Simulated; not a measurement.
# S8Sm4Ru2K2, PBE: a self-consistent calculation at fixed positions

Program: an electronic-structure code (development build), plane waves with its own PAW datasets. The cell is a known structure type with other elements put in, then strained and with its atoms displaced. It was generated, and needn't be a real material.

## Input

Lengths are in Å, energies in eV and positions fractional. Keys for the starting density, mixing and convergence are left out.

```yaml
crystal:
  lattice:
    - [4.097926, 0.010566, -0.009988]
    - [2.031088, -7.04065, 0.102487]
    - [0.034338, 0.218423, -14.155112]
  atoms:
    - { symbol: S, position: [0.26572, 0.471453, 0.387155] }
    - { symbol: S, position: [0.738262, 0.531775, 0.892785] }
    - { symbol: S, position: [0.736493, 0.525852, 0.613744] }
    - { symbol: S, position: [0.261688, 0.481322, 0.11468] }
    - { symbol: Sm, position: [0.355091, 0.274392, 0.940816] }
    - { symbol: Sm, position: [0.638723, 0.732723, 0.436654] }
    - { symbol: Sm, position: [0.637925, 0.731159, 0.062479] }
    - { symbol: Sm, position: [0.371099, 0.268074, 0.561677] }
    - { symbol: S, position: [0.420452, 0.130613, 0.751401] }
    - { symbol: S, position: [0.574566, 0.866508, 0.250311] }
    - { symbol: S, position: [0.003748, 0.002902, 0.003168] }
    - { symbol: S, position: [0.012479, 0.994403, 0.505089] }
    - { symbol: Ru, position: [0.839409, 0.313832, 0.752126] }
    - { symbol: Ru, position: [0.158134, 0.676934, 0.252304] }
    - { symbol: K, position: [0.115986, 0.779959, 0.749264] }
    - { symbol: K, position: [0.896051, 0.215331, 0.24673] }
kpoints:
  mp_grid: { grid: [5, 3, 2], shift: [0.5, 0.0, 0.5] }
magnetization:
  spin_polarized: false
scf:
  occupations: { method: fermi_dirac }
  lower_state_search: "off"
hamiltonian:
  pseudopotentials: { kind: paw }
  xc: pbe
basis:
  ecutwfc: 420
```

## Result

- Free energy: -55032.5485 eV per cell, -3439.5343 eV per atom (its zero depends on the PAW datasets)
- Energy extrapolated to zero smearing: -55030.9571 eV per cell
- Valence electrons: 162
- k-points at the start of the run: 15
- Spin: not polarised

Electrons near each atom are the smooth valence density's integral over a sphere (radii in Å: S 1.32, Sm 1.40, Ru 1.40, K 1.40). The spheres may overlap, only waves up to 11 Å⁻¹ are summed, and the values aren't ionic charges.

| Atom | Electrons |
|---|---|
| S 1 | 5.38 |
| S 2 | 5.38 |
| S 3 | 5.35 |
| S 4 | 5.43 |
| Sm 5 | 13.65 |
| Sm 6 | 13.65 |
| Sm 7 | 13.67 |
| Sm 8 | 13.64 |
| S 9 | 5.40 |
| S 10 | 5.40 |
| S 11 | 5.27 |
| S 12 | 5.30 |
| Ru 13 | 15.00 |
| Ru 14 | 15.07 |
| K 15 | 7.82 |
| K 16 | 7.82 |

Long-wave Fourier components of the smooth valence density, as its integral over the cell times exp(-iG·r), in electrons:

| h k l | d, Å | Re | Im |
|---|---|---|---|
| 0 0 1 | 14.150 | 0.40 | -0.55 |
| 0 0 2 | 7.075 | -1.33 | -0.33 |
| 0 1 0 | 7.043 | -18.8 | 0.28 |
| 0 1 -1 | 6.384 | -37.0 | -1.14 |
| 0 1 1 | 6.230 | 35.5 | 0.24 |
| 0 1 -2 | 5.070 | 4.41 | 0.79 |
| 0 1 2 | 4.917 | 3.40 | -0.93 |
| 0 0 3 | 4.717 | 0.72 | -0.02 |
| 0 1 -3 | 3.976 | -23.2 | 1.77 |
| 1 0 0 | 3.940 | -5.77 | -0.60 |
| 1 1 0 | 3.929 | -7.17 | 0.15 |
| 0 1 3 | 3.865 | 21.3 | -0.02 |
| 1 0 1 | 3.809 | -4.84 | -0.18 |
| 1 1 -1 | 3.790 | -7.40 | -2.00 |

This state isn't known to be the ground state.
